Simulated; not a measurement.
# O3Ga2Rb2, r2SCAN: a self-consistent calculation at fixed positions

Program: an electronic-structure code (development build), plane waves with its own PAW datasets. The cell is a known structure type with other elements put in, then strained and with its atoms displaced. It was generated, and needn't be a real material.

## Input

Lengths are in Å, energies in eV and positions fractional. Keys for the starting density, mixing and convergence are left out.

```yaml
crystal:
  lattice:
    - [2.921856, 5.153021, 0.015902]
    - [-2.785289, 5.074174, 0.003995]
    - [-0.035674, -3.39956, 4.689881]
  atoms:
    - { symbol: O, position: [0.994065, 0.987837, 0.485264] }
    - { symbol: O, position: [0.497879, 0.001269, 0.498984] }
    - { symbol: O, position: [0.021194, 0.465242, 0.476916] }
    - { symbol: Ga, position: [0.222835, 0.246469, 0.689394] }
    - { symbol: Ga, position: [0.751011, 0.76412, 0.271407] }
    - { symbol: Rb, position: [0.993287, 0.974375, 0.013832] }
    - { symbol: Rb, position: [0.471988, 0.542712, 0.50214] }
kpoints:
  mp_grid: { grid: [4, 4, 4], shift: [0.5, 0.0, 0.5] }
magnetization:
  spin_polarized: false
scf:
  occupations: { method: gaussian, width: 0.1503 }
  lower_state_search: "off"
hamiltonian:
  pseudopotentials: { kind: paw }
  xc: r2scan
basis:
  ecutwfc: 500
```

## Result

- Free energy: -15843.3828 eV per cell, -2263.3404 eV per atom (its zero depends on the PAW datasets)
- Energy extrapolated to zero smearing: -15843.3782 eV per cell
- Valence electrons: 62
- k-points at the start of the run: 32
- Spin: not polarised

Electrons near each atom are the smooth valence density's integral over a sphere (radii in Å: O 0.95, Ga 1.40, Rb 1.40). The spheres may overlap, only waves up to 11 Å⁻¹ are summed, and the values aren't ionic charges.

| Atom | Electrons |
|---|---|
| O 1 | 5.65 |
| O 2 | 5.67 |
| O 3 | 5.73 |
| Ga 4 | 12.73 |
| Ga 5 | 12.22 |
| Rb 6 | 7.54 |
| Rb 7 | 7.52 |

Long-wave Fourier components of the smooth valence density, as its integral over the cell times exp(-iG·r), in electrons:

| h k l | d, Å | Re | Im |
|---|---|---|---|
| 1 1 -1 | 4.800 | 7.72 | 1.63 |
| 1 0 0 | 4.755 | 7.48 | -1.23 |
| 0 0 1 | 4.697 | -22.0 | -2.47 |
| 0 1 0 | 4.647 | 6.99 | 1.84 |
| 1 1 0 | 4.145 | -14.4 | -0.28 |
| 1 0 -1 | 4.089 | -14.1 | 4.45 |
| 0 1 -1 | 4.040 | -14.1 | 3.69 |
| 2 1 -1 | 2.962 | 21.3 | 0.70 |
| 1 1 -2 | 2.895 | 19.4 | -1.49 |
| 1 0 1 | 2.895 | 19.8 | 3.38 |
| 1 2 -1 | 2.892 | 20.5 | -2.66 |
| 0 1 1 | 2.863 | 19.7 | 1.60 |
| 1 -1 0 | 2.853 | 20.7 | 4.48 |
| 2 2 -1 | 2.517 | -11.7 | 1.39 |

This state isn't known to be the ground state.
